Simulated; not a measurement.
# PrO3Ba, PBE +U with spin-orbit coupling: a self-consistent calculation at fixed positions

Program: an electronic-structure code (development build), plane waves with its own PAW datasets. The cell is a known structure type with other elements put in, at an estimated volume. It was generated, and needn't be a real material.

## Input

Lengths are in Å, energies in eV and positions fractional. Keys for the starting density, mixing and convergence are left out.

```yaml
crystal:
  lattice:
    - [4.42982692, 0.0, 0.0]
    - [0.0, 4.42982692, 0.0]
    - [0.0, 0.0, 4.42982692]
  atoms:
    - { symbol: Pr, position: [0.0, 0.0, 0.0] }
    - { symbol: O, position: [0.5, 0.0, 0.0] }
    - { symbol: O, position: [0.0, 0.5, 0.0] }
    - { symbol: O, position: [0.0, 0.0, 0.5] }
    - { symbol: Ba, position: [0.5, 0.5, 0.5] }
kpoints:
  mp_grid: { grid: [4, 4, 4], shift: [0.5, 0.5, 0.5] }
magnetization:
  noncollinear: true
  spin_orbit: true
scf:
  occupations: { method: fermi_dirac }
hamiltonian:
  pseudopotentials: { kind: paw_fr }
  xc: pbe
  hubbard:
    projectors: all-electron-ortho-atomic
    sites: [{ species: Pr, l: f, u_eff: 2.52 }]
basis:
  ecutwfc: 420
```

## Result

- Free energy: -14603.3820 eV per cell, -2920.6764 eV per atom (its zero depends on the PAW datasets)
- Energy extrapolated to zero smearing: -14603.3153 eV per cell
- Valence electrons: 41
- k-points at the start of the run: 4
- Spin: spinor wavefunctions, with every site's spin moment under 0.01 μB

Electrons near each atom are the smooth valence density's integral over a sphere (radii in Å: Pr 1.40, O 0.95, Ba 1.40). The spheres may overlap, only waves up to 11 Å⁻¹ are summed, and the values aren't ionic charges.

| Atom | Electrons |
|---|---|
| Pr 1 | 10.74 |
| O 2 | 5.65 |
| O 3 | 5.65 |
| O 4 | 5.65 |
| Ba 5 | 7.30 |

Eigenvalues of the Hubbard occupation matrices (spin and orbital together):

- Pr 1 4f: 0.02 0.02 0.04 0.04 0.04 0.04 0.12 0.12 0.15 0.15 0.15 0.15 0.52 0.52

Long-wave Fourier components of the smooth valence density, as the integral over the cell of the density times exp(-iG·r), in electrons:

| h k l | d, Å | Re | Im |
|---|---|---|---|
| 0 0 1 | 4.430 | 8.07 | 0.00 |
| 0 1 0 | 4.430 | 8.07 | 0.00 |
| 1 0 0 | 4.430 | 8.07 | 0.00 |
| 0 1 1 | 3.132 | 4.90 | 0.00 |
| 0 1 -1 | 3.132 | 4.90 | 0.00 |
| 1 0 1 | 3.132 | 4.90 | 0.00 |
| 1 0 -1 | 3.132 | 4.90 | 0.00 |
| 1 1 0 | 3.132 | 4.90 | 0.00 |
| 1 -1 0 | 3.132 | 4.90 | 0.00 |
| 1 1 1 | 2.558 | -10.2 | 0.00 |
| 1 1 -1 | 2.558 | -10.2 | 0.00 |
| 1 -1 1 | 2.558 | -10.2 | 0.00 |
| 1 -1 -1 | 2.558 | -10.2 | 0.00 |
| 0 0 2 | 2.215 | 15.0 | 0.00 |

A later search on this cell and these settings reached a state 168 meV per atom lower, so the state above isn't the ground state. An open f shell has many self-consistent states, and a run often ends in a higher one.
